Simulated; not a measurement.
# Cd2V4O8, PBE +U: a self-consistent calculation at fixed positions

Program: an electronic-structure code (development build), plane waves with its own PAW datasets. The cell is a slab in vacuum. It was generated, and needn't be a real material.

## Input

Lengths are in Å, energies in eV and positions fractional. Keys for the starting density, mixing and convergence are left out.

```yaml
crystal:
  lattice:
    - [8.834732, 0.0, 0.0]
    - [0.05716, -6.24817, 0.0]
    - [0.0, 0.0, 18.87662518]
  atoms:
    - { symbol: Cd, position: [0.104065, 0.070057, 0.45104829] }
    - { symbol: Cd, position: [0.361725, 0.610373, 0.45504952] }
    - { symbol: V, position: [0.750141, 0.358668, 0.45422529], spin: 2.0 }
    - { symbol: V, position: [0.493278, 0.086412, 0.53226074], spin: 2.0 }
    - { symbol: V, position: [0.722222, 0.851554, 0.45029236], spin: 2.0 }
    - { symbol: V, position: [0.990324, 0.590699, 0.53899589], spin: 2.0 }
    - { symbol: O, position: [0.508229, 0.901118, 0.45711326] }
    - { symbol: O, position: [0.72634, 0.620584, 0.52727648] }
    - { symbol: O, position: [0.486512, 0.308431, 0.45558153] }
    - { symbol: O, position: [0.248179, 0.140647, 0.54666246] }
    - { symbol: O, position: [0.192043, 0.595423, 0.54970765] }
    - { symbol: O, position: [0.96526, 0.808672, 0.46396513] }
    - { symbol: O, position: [0.69794, 0.104668, 0.53111254] }
    - { symbol: O, position: [0.961238, 0.397989, 0.45365993] }
kpoints:
  mp_grid: { grid: [2, 3, 1], shift: [0.0, 0.0, 0.0] }
magnetization:
  spin_polarized: true
scf:
  occupations: { method: fermi_dirac }
hamiltonian:
  pseudopotentials: { kind: paw }
  xc: pbe
  hubbard:
    projectors: all-electron-ortho-atomic
    sites: [{ species: V, l: d, u_eff: 4.55 }]
efield:
  axis: 3
  dipole_correction: true
basis:
  ecutwfc: 420
```

## Result

- Free energy: -32679.9418 eV per cell, -2334.2816 eV per atom (its zero depends on the PAW datasets)
- Energy extrapolated to zero smearing: -32679.8794 eV per cell
- Valence electrons: 140
- k-points at the start of the run: 4
- Spin: collinear
- Total spin moment of the cell: about 8.0 μB

Electrons near each atom are the smooth valence density's integral over a sphere (radii in Å: Cd 1.40, V 1.40, O 0.95). The spheres may overlap, only waves up to 11 Å⁻¹ are summed, and the values aren't ionic charges. The spin moments are the program's own, from other spheres that don't overlap.

| Atom | Electrons | Spin moment, μB |
|---|---|---|
| Cd 1 | 18.65 | 0.00 |
| Cd 2 | 18.58 | 0.01 |
| V 3 | 12.04 | 1.67 |
| V 4 | 12.71 | 1.36 |
| V 5 | 12.11 | 1.70 |
| V 6 | 12.43 | 1.42 |
| O 7 | 5.73 | -0.06 |
| O 8 | 5.55 | -0.17 |
| O 9 | 5.57 | -0.06 |
| O 10 | 5.40 | -0.49 |
| O 11 | 5.57 | -0.21 |
| O 12 | 5.65 | -0.03 |
| O 13 | 5.67 | -0.10 |
| O 14 | 5.64 | -0.12 |

Long-wave Fourier components of the smooth valence density, as its integral over the cell times exp(-iG·r), in electrons:

| h k l | d, Å | Re | Im |
|---|---|---|---|
| 0 0 1 | 18.877 | -133 | -13.8 |
| 0 0 2 | 9.438 | 115 | 25.3 |
| 1 0 0 | 8.834 | -0.20 | 0.68 |
| 1 0 1 | 8.001 | 1.93 | -0.53 |
| 1 0 -1 | 8.001 | -1.09 | -1.32 |
| 1 0 2 | 6.450 | -3.59 | 0.94 |
| 1 0 -2 | 6.450 | 1.53 | 2.35 |
| 0 0 3 | 6.292 | -87.4 | -32.8 |
| 0 1 0 | 6.248 | 1.49 | 3.43 |
| 0 1 1 | 5.932 | -0.70 | -4.80 |
| 0 1 -1 | 5.932 | -2.14 | -1.84 |
| 0 1 2 | 5.210 | -0.20 | 5.65 |
| 0 1 -2 | 5.210 | 2.64 | 0.36 |
| 1 0 3 | 5.125 | 4.78 | -1.89 |

This state isn't known to be the ground state.
